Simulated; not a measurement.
# Si4Sm2Au2, r2SCAN +U: a self-consistent calculation at fixed positions

Program: an electronic-structure code (development build), plane waves with its own PAW datasets. The cell is a known structure type with other elements put in, at an estimated volume. It was generated, and needn't be a real material.

## Input

Lengths are in Å, energies in eV and positions fractional. Keys for the starting density, mixing and convergence are left out.

```yaml
crystal:
  lattice:
    - [4.093212, 0.0, 0.0]
    - [0.0, 4.093212, 0.0]
    - [0.0, 0.0, 8.675046]
  atoms:
    - { symbol: Si, position: [0.25, 0.25, 0.8153] }
    - { symbol: Si, position: [0.75, 0.75, 0.1847] }
    - { symbol: Sm, position: [0.75, 0.75, 0.7635] }
    - { symbol: Sm, position: [0.25, 0.25, 0.2365] }
    - { symbol: Si, position: [0.75, 0.25, 0.5] }
    - { symbol: Si, position: [0.25, 0.75, 0.5] }
    - { symbol: Au, position: [0.75, 0.25, 0.0] }
    - { symbol: Au, position: [0.25, 0.75, 0.0] }
kpoints:
  mp_grid: { grid: [5, 5, 2], shift: [0.5, 0.5, 0.0] }
magnetization:
  spin_polarized: false
scf:
  occupations: { method: fermi_dirac, width: 0.0384 }
hamiltonian:
  pseudopotentials: { kind: paw }
  xc: r2scan
  hubbard:
    projectors: all-electron-ortho-atomic
    sites: [{ species: Sm, l: f, u_eff: 4.18 }]
basis:
  ecutwfc: 500
```

## Result

- Free energy: -45388.5017 eV per cell, -5673.5627 eV per atom (its zero depends on the PAW datasets)
- Energy extrapolated to zero smearing: -45388.4960 eV per cell
- Valence electrons: 86
- k-points at the start of the run: 26 (the crystal's symmetry wasn't imposed)
- Spin: not polarised

Electrons near each atom are the smooth valence density's integral over a sphere (radii in Å: Si 1.40, Sm 1.40, Au 1.40). The spheres may overlap, only waves up to 11 Å⁻¹ are summed, and the values aren't ionic charges.

| Atom | Electrons |
|---|---|
| Si 1 | 3.46 |
| Si 2 | 3.46 |
| Sm 3 | 14.01 |
| Sm 4 | 14.01 |
| Si 5 | 3.01 |
| Si 6 | 3.01 |
| Au 7 | 18.27 |
| Au 8 | 18.27 |

Eigenvalues of the Hubbard occupation matrices (for one spin):

- Sm 3 4f: 0.00 0.00 0.00 0.00 0.92 0.92 0.94
- Sm 4 4f: 0.00 0.00 0.00 0.00 0.92 0.92 0.94

Long-wave Fourier components of the smooth valence density, as its integral over the cell times exp(-iG·r), in electrons:

| h k l | d, Å | Re | Im |
|---|---|---|---|
| 0 0 1 | 8.675 | 34.0 | 0.00 |
| 0 0 2 | 4.338 | 8.14 | 0.00 |
| 0 1 1 | 3.702 | -17.6 | 0.00 |
| 0 1 -1 | 3.702 | 17.6 | 0.00 |
| 1 0 1 | 3.702 | -17.6 | 0.00 |
| 1 0 -1 | 3.702 | 17.6 | 0.00 |
| 0 1 2 | 2.977 | -1.47 | -0.01 |
| 0 1 -2 | 2.977 | 1.47 | -0.01 |
| 1 0 2 | 2.977 | -1.47 | 0.01 |
| 1 0 -2 | 2.977 | 1.47 | 0.01 |
| 1 1 0 | 2.894 | 5.92 | 0.00 |
| 1 -1 0 | 2.894 | -5.92 | 0.00 |
| 0 0 3 | 2.892 | 14.7 | 0.00 |
| 1 1 1 | 2.746 | 18.1 | 0.00 |

This state isn't known to be the ground state.
